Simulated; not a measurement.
# HoClO4Bi2, a composed functional +U: a self-consistent calculation at fixed positions

Program: an electronic-structure code (development build), plane waves with its own PAW datasets. The cell is strained, with displaced atoms. It was generated, and needn't be a real material.

## Input

Lengths are in Å, energies in eV and positions fractional. Keys for the starting density, mixing and convergence are left out.

```yaml
crystal:
  lattice:
    - [3.868255, 0.010729, -0.037223]
    - [0.010729, 3.794087, -0.030408]
    - [-0.085919, -0.070188, 9.094374]
  atoms:
    - { symbol: Ho, position: [0.993411, 0.995867, 0.996287] }
    - { symbol: Cl, position: [0.005397, 0.99148, 0.500242] }
    - { symbol: O, position: [0.498046, 0.004612, 0.844632] }
    - { symbol: O, position: [0.998136, 0.495479, 0.844923] }
    - { symbol: O, position: [0.499289, 0.002244, 0.152332] }
    - { symbol: O, position: [0.997609, 0.503904, 0.158338] }
    - { symbol: Bi, position: [0.499136, 0.49519, 0.718144] }
    - { symbol: Bi, position: [0.498744, 0.500811, 0.28059] }
kpoints:
  mp_grid: { grid: [5, 5, 2], shift: [0.0, 0.0, 0.0] }
magnetization:
  spin_polarized: false
scf:
  occupations: { method: fermi_dirac }
hamiltonian:
  pseudopotentials: { kind: paw }
  xc: { exchange: pbe, correlation: pbe }
  hubbard:
    projectors: all-electron-ortho-atomic
    sites: [{ species: Ho, l: f, u_eff: 5.69 }]
basis:
  ecutwfc: 420
```

## Result

- Free energy: -39462.4586 eV per cell, -4932.8073 eV per atom (its zero depends on the PAW datasets)
- Energy extrapolated to zero smearing: -39462.4585 eV per cell
- Valence electrons: 82
- k-points at the start of the run: 26
- Spin: not polarised

Electrons near each atom are the smooth valence density's integral over a sphere (radii in Å: Ho 1.40, Cl 1.28, O 0.95, Bi 1.40). The spheres may overlap, only waves up to 11 Å⁻¹ are summed, and the values aren't ionic charges.

| Atom | Electrons |
|---|---|
| Ho 1 | 18.88 |
| Cl 2 | 6.19 |
| O 3 | 5.71 |
| O 4 | 5.70 |
| O 5 | 5.69 |
| O 6 | 5.69 |
| Bi 7 | 12.73 |
| Bi 8 | 12.75 |

Eigenvalues of the Hubbard occupation matrices (for one spin):

- Ho 1 4f: 0.02 0.07 1.00 1.00 1.00 1.00 1.00

Long-wave Fourier components of the smooth valence density, as the integral over the cell of the density times exp(-iG·r), in electrons:

| h k l | d, Å | Re | Im |
|---|---|---|---|
| 0 0 1 | 9.092 | 20.9 | 0.43 |
| 0 0 2 | 4.546 | -6.02 | 0.61 |
| 1 0 0 | 3.868 | 0.86 | 0.41 |
| 0 1 0 | 3.794 | 0.90 | 0.17 |
| 1 0 -1 | 3.584 | 14.2 | 0.56 |
| 1 0 1 | 3.535 | 14.1 | 1.07 |
| 0 1 -1 | 3.521 | 13.8 | -0.42 |
| 0 1 1 | 3.482 | 14.9 | 0.55 |
| 0 0 3 | 3.031 | 0.96 | 1.09 |
| 1 0 -2 | 2.974 | 30.9 | -0.34 |
| 0 1 -2 | 2.935 | 30.9 | 0.19 |
| 1 0 2 | 2.919 | 30.3 | 1.35 |
| 0 1 2 | 2.891 | 30.8 | 1.33 |
| 1 1 0 | 2.716 | 12.7 | 1.16 |

This state isn't known to be the ground state. Spin polarisation was switched off, and a magnetic state may lie much lower.
